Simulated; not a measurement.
# Mn4Au4CrSb3, a composed functional: a self-consistent calculation at fixed positions

Program: an electronic-structure code (development build), plane waves with its own PAW datasets. The cell is a crystal's, with a point defect. It was generated, and needn't be a real material.

## Input

Lengths are in Å, energies in eV and positions fractional. Keys for the starting density, mixing and convergence are left out.

```yaml
crystal:
  lattice:
    - [-6.185171, 0.012556, -0.030006]
    - [0.030006, 0.008417, 6.19659]
    - [3.095033, 6.094767, 3.121715]
  atoms:
    - { symbol: Mn, position: [0.757568, 0.276404, 0.50372] }
    - { symbol: Mn, position: [0.226702, 0.728271, 0.488592] }
    - { symbol: Mn, position: [0.998439, 0.486854, 0.005891] }
    - { symbol: Mn, position: [0.506412, 0.973542, 0.015893] }
    - { symbol: Au, position: [0.835885, 0.137704, 0.232949] }
    - { symbol: Au, position: [0.384704, 0.615564, 0.219128] }
    - { symbol: Au, position: [0.624244, 0.861985, 0.751371] }
    - { symbol: Au, position: [0.137549, 0.367143, 0.745647] }
    - { symbol: Cr, position: [0.043882, 0.01213, 0.023573] }
    - { symbol: Sb, position: [0.481217, 0.522671, 0.990563] }
    - { symbol: Sb, position: [0.771923, 0.714667, 0.524976] }
    - { symbol: Sb, position: [0.220316, 0.234807, 0.494645] }
kpoints:
  mp_grid: { grid: [3, 3, 3], shift: [0.5, 0.5, 0.0] }
magnetization:
  spin_polarized: false
scf:
  occupations: { method: cold, width: 0.0542 }
  lower_state_search: "off"
hamiltonian:
  pseudopotentials: { kind: paw }
  xc: { exchange: r2scan, correlation: pbe }
basis:
  ecutwfc: 500
```

## Result

- Free energy: -91122.7790 eV per cell, -7593.5649 eV per atom (its zero depends on the PAW datasets)
- Energy extrapolated to zero smearing: -91122.7805 eV per cell
- Valence electrons: 195
- k-points at the start of the run: 14
- Spin: not polarised

Electrons near each atom are the smooth valence density's integral over a sphere (radii in Å: Mn 1.40, Au 1.40, Cr 1.40, Sb 1.40). The spheres may overlap, only waves up to 11 Å⁻¹ are summed, and the values aren't ionic charges.

| Atom | Electrons |
|---|---|
| Mn 1 | 14.34 |
| Mn 2 | 14.22 |
| Mn 3 | 14.28 |
| Mn 4 | 14.39 |
| Au 5 | 18.15 |
| Au 6 | 18.35 |
| Au 7 | 18.08 |
| Au 8 | 18.33 |
| Cr 9 | 12.98 |
| Sb 10 | 13.48 |
| Sb 11 | 13.20 |
| Sb 12 | 13.17 |

Long-wave Fourier components of the smooth valence density, as its integral over the cell times exp(-iG·r), in electrons:

| h k l | d, Å | Re | Im |
|---|---|---|---|
| 0 0 1 | 6.097 | 4.37 | -1.62 |
| 0 1 1 | 5.530 | 1.06 | 0.80 |
| 1 0 0 | 5.525 | 1.20 | -1.64 |
| 0 1 0 | 5.518 | -7.79 | 0.49 |
| 1 0 -1 | 5.507 | -9.29 | -5.42 |
| 1 -1 -1 | 4.399 | 0.85 | 4.15 |
| 1 1 0 | 4.356 | -0.94 | -8.63 |
| 1 -1 0 | 3.569 | -6.03 | 52.0 |
| 1 -1 -2 | 3.566 | -13.4 | -49.4 |
| 1 1 1 | 3.553 | 1.24 | -57.0 |
| 1 1 -1 | 3.536 | -3.92 | 50.5 |
| 1 0 1 | 3.403 | -6.69 | -2.73 |
| 0 1 2 | 3.403 | -1.89 | -0.15 |
| 0 1 -1 | 3.394 | 6.50 | 4.97 |

This state isn't known to be the ground state.
